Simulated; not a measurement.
# KHoS2, r2SCAN: a self-consistent calculation at fixed positions

Program: an electronic-structure code (development build), plane waves with its own PAW datasets. The cell is strained, with displaced atoms. It was generated, and needn't be a real material.

## Input

Lengths are in Å, energies in eV and positions fractional. Keys for the starting density, mixing and convergence are left out.

```yaml
crystal:
  lattice:
    - [4.036013, -0.001444, -0.003651]
    - [-2.019257, 3.497742, 0.002898]
    - [-2.025064, 1.168646, 7.342058]
  atoms:
    - { symbol: K, position: [0.964223, 0.997599, 0.999693] }
    - { symbol: Ho, position: [0.509153, 0.47148, 0.510115] }
    - { symbol: S, position: [0.246077, 0.760971, 0.691743] }
    - { symbol: S, position: [0.727498, 0.254986, 0.297286] }
kpoints:
  mp_grid: { grid: [5, 5, 3], shift: [0.0, 0.0, 0.0] }
magnetization:
  spin_polarized: false
scf:
  occupations: { method: tetrahedron }
  lower_state_search: standard
hamiltonian:
  pseudopotentials: { kind: paw }
  xc: r2scan
basis:
  ecutwfc: 500
```

## Result

- Free energy: -14689.6591 eV per cell, -3672.4148 eV per atom (its zero depends on the PAW datasets)
- Valence electrons: 42
- k-points at the start of the run: 38
- Spin: not polarised

Electrons near each atom are the smooth valence density's integral over a sphere (radii in Å: K 1.40, Ho 1.40, S 1.32). The spheres may overlap, only waves up to 11 Å⁻¹ are summed, and the values aren't ionic charges.

| Atom | Electrons |
|---|---|
| K 1 | 7.85 |
| Ho 2 | 18.88 |
| S 3 | 5.44 |
| S 4 | 5.38 |

Long-wave Fourier components of the smooth valence density, as the integral over the cell of the density times exp(-iG·r), in electrons:

| h k l | d, Å | Re | Im |
|---|---|---|---|
| 0 0 1 | 7.340 | -14.6 | 1.07 |
| 0 0 2 | 3.670 | 15.3 | -2.30 |
| 1 -1 -1 | 3.454 | -6.45 | 3.98 |
| 0 1 0 | 3.453 | -8.65 | -2.53 |
| 1 0 0 | 3.451 | -9.53 | 2.06 |
| 0 1 1 | 3.333 | 13.8 | 1.87 |
| 1 0 -1 | 3.332 | 13.9 | 1.01 |
| 1 -1 0 | 3.331 | 13.1 | -3.09 |
| 1 -1 -2 | 2.954 | 22.1 | -0.18 |
| 0 1 -1 | 2.951 | 22.9 | 2.84 |
| 1 0 1 | 2.949 | 23.1 | 0.10 |
| 0 1 2 | 2.739 | -5.31 | -0.54 |
| 1 0 -2 | 2.739 | -5.14 | 0.19 |
| 1 -1 1 | 2.736 | -6.29 | 4.96 |

This state isn't known to be the ground state. Spin polarisation was switched off, and a magnetic state may lie much lower.
